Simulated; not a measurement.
# Ca, revPBE with spin-orbit coupling: a self-consistent calculation at fixed positions

Program: an electronic-structure code (development build), plane waves with its own PAW datasets. The cell matches entry 9008530 of the Crystallography Open Database, at 0.983 times its volume per atom.

## Input

Lengths are in Å, energies in eV and positions fractional. Keys for the starting density, mixing and convergence are left out.

```yaml
crystal:
  lattice:
    - [-2.17764069, 2.17764069, 2.17764069]
    - [2.17764069, -2.17764069, 2.17764069]
    - [2.17764069, 2.17764069, -2.17764069]
  atoms:
    - { symbol: Ca, position: [0.0, 0.0, 0.0] }
kpoints:
  mp_grid: { grid: [6, 6, 6], shift: [0.0, 0.0, 0.0] }
magnetization:
  noncollinear: true
  spin_orbit: true
scf:
  occupations: { method: fermi_dirac }
hamiltonian:
  pseudopotentials: { kind: paw_fr }
  xc: revpbe
basis:
  ecutwfc: 420
```

## Result

- Free energy: -1820.0170 eV per cell, -1820.0170 eV per atom (its zero depends on the PAW datasets)
- Energy extrapolated to zero smearing: -1819.9912 eV per cell
- Valence electrons: 10
- k-points at the start of the run: 16
- Spin: spinor wavefunctions, with every site's spin moment under 0.01 μB

Electrons near each atom are the smooth valence density's integral over a sphere (radii in Å: Ca 1.40). The spheres may overlap, only waves up to 11 Å⁻¹ are summed, and the values aren't ionic charges.

| Atom | Electrons |
|---|---|
| Ca 1 | 8.33 |

Long-wave Fourier components of the smooth valence density, as its integral over the cell times exp(-iG·r), in electrons:

| h k l | d, Å | Re | Im |
|---|---|---|---|
| 0 0 1 | 3.080 | 5.64 | 0.00 |
| 0 1 0 | 3.080 | 5.64 | 0.00 |
| 0 1 -1 | 3.080 | 5.64 | 0.00 |
| 1 0 0 | 3.080 | 5.64 | 0.00 |
| 1 0 -1 | 3.080 | 5.64 | 0.00 |
| 1 -1 0 | 3.080 | 5.64 | 0.00 |
| 1 1 -1 | 2.178 | 4.11 | 0.00 |
| 1 -1 1 | 2.178 | 4.11 | 0.00 |
| 1 -1 -1 | 2.178 | 4.11 | 0.00 |
| 2 -1 -1 | 1.778 | 2.97 | 0.00 |
| 0 1 1 | 1.778 | 2.97 | 0.00 |
| 0 1 -2 | 1.778 | 2.97 | 0.00 |
| 0 2 -1 | 1.778 | 2.97 | 0.00 |
| 1 0 1 | 1.778 | 2.97 | 0.00 |

This state isn't known to be the ground state.
